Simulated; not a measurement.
# Sc2SeLi6, PBEsol with spin-orbit coupling: a self-consistent calculation at fixed positions

Program: an electronic-structure code (development build), plane waves with its own PAW datasets. The cell is a known structure type with other elements put in, at an estimated volume. It was generated, and needn't be a real material.

## Input

Lengths are in Å, energies in eV and positions fractional. Keys for the starting density, mixing and convergence are left out.

```yaml
crystal:
  lattice:
    - [0.0, 4.031521, 4.031521]
    - [4.031521, 0.0, 4.031521]
    - [4.031521, 4.031521, 0.0]
  atoms:
    - { symbol: Sc, position: [0.25, 0.25, 0.25] }
    - { symbol: Sc, position: [0.75, 0.75, 0.75] }
    - { symbol: Se, position: [0.0, 0.0, 0.0] }
    - { symbol: Li, position: [0.755, 0.245, 0.245] }
    - { symbol: Li, position: [0.245, 0.755, 0.245] }
    - { symbol: Li, position: [0.245, 0.755, 0.755] }
    - { symbol: Li, position: [0.755, 0.245, 0.755] }
    - { symbol: Li, position: [0.245, 0.245, 0.755] }
    - { symbol: Li, position: [0.755, 0.755, 0.245] }
kpoints:
  mp_grid: { grid: [4, 4, 4], shift: [0.0, 0.0, 0.0] }
magnetization:
  noncollinear: true
  spin_orbit: true
scf:
  occupations: { method: fermi_dirac }
hamiltonian:
  pseudopotentials: { kind: paw_fr }
  xc: pbesol
basis:
  ecutwfc: 420
```

## Result

- Free energy: -10862.0156 eV per cell, -1206.8906 eV per atom (its zero depends on the PAW datasets)
- Energy extrapolated to zero smearing: -10861.8639 eV per cell
- Valence electrons: 56
- k-points at the start of the run: 8
- Spin: spinor wavefunctions, with every site's spin moment under 0.01 μB

Electrons near each atom are the smooth valence density's integral over a sphere (radii in Å: Sc 1.40, Se 1.40, Li 1.40). The spheres may overlap, only waves up to 11 Å⁻¹ are summed, and the values aren't ionic charges.

| Atom | Electrons |
|---|---|
| Sc 1 | 9.42 |
| Sc 2 | 9.42 |
| Se 3 | 15.65 |
| Li 4 | 3.57 |
| Li 5 | 3.57 |
| Li 6 | 3.57 |
| Li 7 | 3.57 |
| Li 8 | 3.57 |
| Li 9 | 3.57 |

Long-wave Fourier components of the smooth valence density, as its integral over the cell times exp(-iG·r), in electrons:

| h k l | d, Å | Re | Im |
|---|---|---|---|
| 0 0 1 | 4.655 | 13.9 | 0.00 |
| 0 1 0 | 4.655 | 13.9 | 0.00 |
| 1 0 0 | 4.655 | 13.9 | 0.00 |
| 1 1 1 | 4.655 | 13.9 | 0.00 |
| 0 1 1 | 4.032 | 1.73 | 0.00 |
| 1 0 1 | 4.032 | 1.73 | 0.00 |
| 1 1 0 | 4.032 | 1.73 | 0.00 |
| 0 1 -1 | 2.851 | 18.9 | 0.00 |
| 1 0 -1 | 2.851 | 18.9 | 0.00 |
| 1 1 2 | 2.851 | 18.9 | 0.00 |
| 1 2 1 | 2.851 | 18.9 | 0.00 |
| 1 -1 0 | 2.851 | 18.9 | 0.00 |
| 2 1 1 | 2.851 | 18.9 | 0.00 |
| 0 1 2 | 2.431 | 9.24 | 0.00 |

A later search on this cell and these settings reached a state 1.3 meV per atom lower, so the state above isn't the ground state.
